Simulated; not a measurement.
# BInNi3Si, a composed functional: a self-consistent calculation at fixed positions

Program: an electronic-structure code (development build), plane waves with its own PAW datasets. The cell is a crystal's, with a point defect. It was generated, and needn't be a real material.

## Input

Lengths are in Å, energies in eV and positions fractional. Keys for the starting density, mixing and convergence are left out.

```yaml
crystal:
  lattice:
    - [4.427806, -0.036031, -0.026164]
    - [-0.036031, 4.438224, -0.074047]
    - [-0.026164, -0.074047, 4.527688]
  atoms:
    - { symbol: B, position: [0.491662, 0.499387, 0.501935] }
    - { symbol: In, position: [0.993054, 0.990359, 0.985511] }
    - { symbol: Ni, position: [0.998176, 0.500521, 0.49095] }
    - { symbol: Ni, position: [0.496536, 0.004869, 0.478955] }
    - { symbol: Ni, position: [0.496019, 0.492871, 0.025225] }
    - { symbol: Si, position: [0.019076, 0.480357, 0.031309] }
kpoints:
  mp_grid: { grid: [2, 2, 2], shift: [0, 0, 0] }
magnetization:
  spin_polarized: false
scf:
  occupations: { method: fermi_dirac }
hamiltonian:
  pseudopotentials: { kind: paw }
  xc:
    exchange: pbe
    correlation: pbe
    exx: { coeff: 0.128, omega: 0.312 }
basis:
  ecutwfc: 420
```

## Result

The hybrid ran on the mesh above. Its free energy and density were then corrected to a 4×4×4 mesh, by adding the change that a PBE run showed between the two meshes.

- Free energy: -23903.3266 eV per cell, -3983.8878 eV per atom (its zero depends on the PAW datasets)
- Valence electrons: 74
- k-points at the start of the run: 8
- Spin: not polarised

Electrons near each atom are the smooth valence density's integral over a sphere (radii in Å: B 1.15, In 1.40, Ni 1.38, Si 1.40). The spheres may overlap, only waves up to 11 Å⁻¹ are summed, and the values aren't ionic charges.

| Atom | Electrons |
|---|---|
| B 1 | 2.55 |
| In 2 | 11.85 |
| Ni 3 | 17.84 |
| Ni 4 | 17.33 |
| Ni 5 | 17.84 |
| Si 6 | 4.46 |

Long-wave Fourier components of the smooth valence density, as its integral over the cell times exp(-iG·r), in electrons:

| h k l | d, Å | Re | Im |
|---|---|---|---|
| 0 0 1 | 4.526 | -5.77 | -5.02 |
| 0 1 0 | 4.436 | -10.2 | -0.85 |
| 1 0 0 | 4.427 | -5.70 | -0.52 |
| 0 1 -1 | 3.222 | -5.48 | -2.11 |
| 1 0 -1 | 3.184 | -3.24 | -3.64 |
| 1 -1 0 | 3.160 | -5.91 | -0.93 |
| 1 0 1 | 3.146 | -3.59 | 3.70 |
| 0 1 1 | 3.117 | -5.91 | 2.21 |
| 1 1 0 | 3.108 | -6.03 | 1.88 |
| 1 -1 1 | 2.609 | 42.5 | 1.80 |
| 1 1 -1 | 2.601 | 42.4 | 0.32 |
| 1 -1 -1 | 2.573 | 42.4 | -0.50 |
| 1 1 1 | 2.525 | 41.8 | 2.57 |
| 0 0 2 | 2.263 | 40.0 | 1.65 |

This state isn't known to be the ground state.
